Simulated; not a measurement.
# RbMnO3, r2SCAN0: a self-consistent calculation at fixed positions

Program: an electronic-structure code (development build), plane waves with its own PAW datasets. The cell is a known structure type with other elements put in, at an estimated volume. It was generated, and needn't be a real material.

## Input

Lengths are in Å, energies in eV and positions fractional. Keys for the starting density, mixing and convergence are left out.

```yaml
crystal:
  lattice:
    - [3.91587099, 0.0, 0.0]
    - [0.0, 3.91587099, 0.0]
    - [0.0, 0.0, 4.21523169]
  atoms:
    - { symbol: Rb, position: [0.0, 0.0, 0.0] }
    - { symbol: Mn, position: [0.5, 0.5, 0.5251], spin: 4.5 }
    - { symbol: O, position: [0.5, 0.5, 0.9509] }
    - { symbol: O, position: [0.5, 0.0, 0.4742] }
    - { symbol: O, position: [0.0, 0.5, 0.4742] }
kpoints:
  mp_grid: { grid: [5, 5, 4], shift: [0, 0, 0] }
magnetization:
  spin_polarized: true
scf:
  occupations: { method: fermi_dirac }
hamiltonian:
  pseudopotentials: { kind: paw }
  xc: r2scan0
basis:
  ecutwfc: 500
```

## Result

- Free energy: -8882.7325 eV per cell, -1776.5465 eV per atom (its zero depends on the PAW datasets)
- Energy extrapolated to zero smearing: -8882.7324 eV per cell
- Valence electrons: 42
- k-points at the start of the run: 18
- Spin: collinear
- Total spin moment of the cell: about 2.0 μB

Electrons near each atom are the smooth valence density's integral over a sphere (radii in Å: Rb 1.40, Mn 1.40, O 0.95). The spheres may overlap, only waves up to 11 Å⁻¹ are summed, and the values aren't ionic charges. The spin moments are the program's own, from other spheres that don't overlap.

| Atom | Electrons | Spin moment, μB |
|---|---|---|
| Rb 1 | 7.57 | -0.01 |
| Mn 2 | 15.05 | 2.83 |
| O 3 | 5.65 | -0.14 |
| O 4 | 5.66 | -0.17 |
| O 5 | 5.48 | -0.85 |

Long-wave Fourier components of the smooth valence density, as its integral over the cell times exp(-iG·r), in electrons:

| h k l | d, Å | Re | Im |
|---|---|---|---|
| 0 0 1 | 4.215 | -10.9 | 1.85 |
| 0 1 0 | 3.916 | -10.9 | 0.00 |
| 1 0 0 | 3.916 | -11.3 | 0.00 |
| 0 1 1 | 2.869 | 9.31 | -2.97 |
| 0 1 -1 | 2.869 | 9.31 | 2.97 |
| 1 0 1 | 2.869 | 9.68 | -2.91 |
| 1 0 -1 | 2.869 | 9.68 | 2.91 |
| 1 1 0 | 2.769 | 9.11 | 0.00 |
| 1 -1 0 | 2.769 | 9.11 | 0.00 |
| 1 1 1 | 2.314 | 4.79 | 3.65 |
| 1 1 -1 | 2.314 | 4.79 | -3.65 |
| 1 -1 1 | 2.314 | 4.79 | 3.65 |
| 1 -1 -1 | 2.314 | 4.79 | -3.65 |
| 0 0 2 | 2.108 | 18.2 | 1.55 |

This state isn't known to be the ground state.
